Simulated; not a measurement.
# Pt2HCd, B3LYP: a self-consistent calculation at fixed positions

Program: an electronic-structure code (development build), plane waves with its own PAW datasets. The cell is a known structure type with other elements put in, at an estimated volume. It was generated, and needn't be a real material.

## Input

Lengths are in Å, energies in eV and positions fractional. Keys for the starting density, mixing and convergence are left out.

```yaml
crystal:
  lattice:
    - [2.765557, 0.0, 0.0]
    - [0.0, 2.765557, 0.0]
    - [0.0, 0.0, 6.904356]
  atoms:
    - { symbol: Pt, position: [0.5, 0.5, 0.23] }
    - { symbol: Pt, position: [0.5, 0.5, 0.77] }
    - { symbol: H, position: [0.0, 0.0, 0.0] }
    - { symbol: Cd, position: [0.0, 0.0, 0.5] }
kpoints:
  mp_grid: { grid: [4, 4, 2], shift: [0, 0, 0] }
magnetization:
  spin_polarized: false
scf:
  occupations: { method: gaussian, width: 0.1024 }
hamiltonian:
  pseudopotentials: { kind: paw }
  xc: b3lyp
basis:
  ecutwfc: 420
```

## Result

The hybrid ran on the mesh above. Its free energy and density were then corrected to a 6×6×3 mesh, by adding the change that a BLYP run showed between the two meshes.

- Free energy: -33355.7536 eV per cell, -8338.9384 eV per atom (its zero depends on the PAW datasets)
- Valence electrons: 57
- k-points at the start of the run: 12
- Spin: not polarised

Electrons near each atom are the smooth valence density's integral over a sphere (radii in Å: Pt 1.40, H 0.66, Cd 1.40). The spheres may overlap, only waves up to 11 Å⁻¹ are summed, and the values aren't ionic charges.

| Atom | Electrons |
|---|---|
| Pt 1 | 17.09 |
| Pt 2 | 17.09 |
| H 3 | 0.45 |
| Cd 4 | 19.27 |

Long-wave Fourier components of the smooth valence density, as its integral over the cell times exp(-iG·r), in electrons:

| h k l | d, Å | Re | Im |
|---|---|---|---|
| 0 0 1 | 6.904 | -13.4 | 0.00 |
| 0 0 2 | 3.452 | -8.40 | 0.00 |
| 0 1 0 | 2.766 | -6.88 | 0.00 |
| 1 0 0 | 2.766 | -6.88 | 0.00 |
| 0 1 1 | 2.567 | -13.7 | 0.00 |
| 0 1 -1 | 2.567 | -13.7 | 0.00 |
| 1 0 1 | 2.567 | -13.7 | 0.00 |
| 1 0 -1 | 2.567 | -13.7 | 0.00 |
| 0 0 3 | 2.301 | -16.1 | 0.00 |
| 0 1 2 | 2.158 | 24.6 | 0.00 |
| 0 1 -2 | 2.158 | 24.6 | 0.00 |
| 1 0 2 | 2.158 | 24.6 | 0.00 |
| 1 0 -2 | 2.158 | 24.6 | 0.00 |
| 1 1 0 | 1.956 | 21.7 | 0.00 |

This state isn't known to be the ground state.
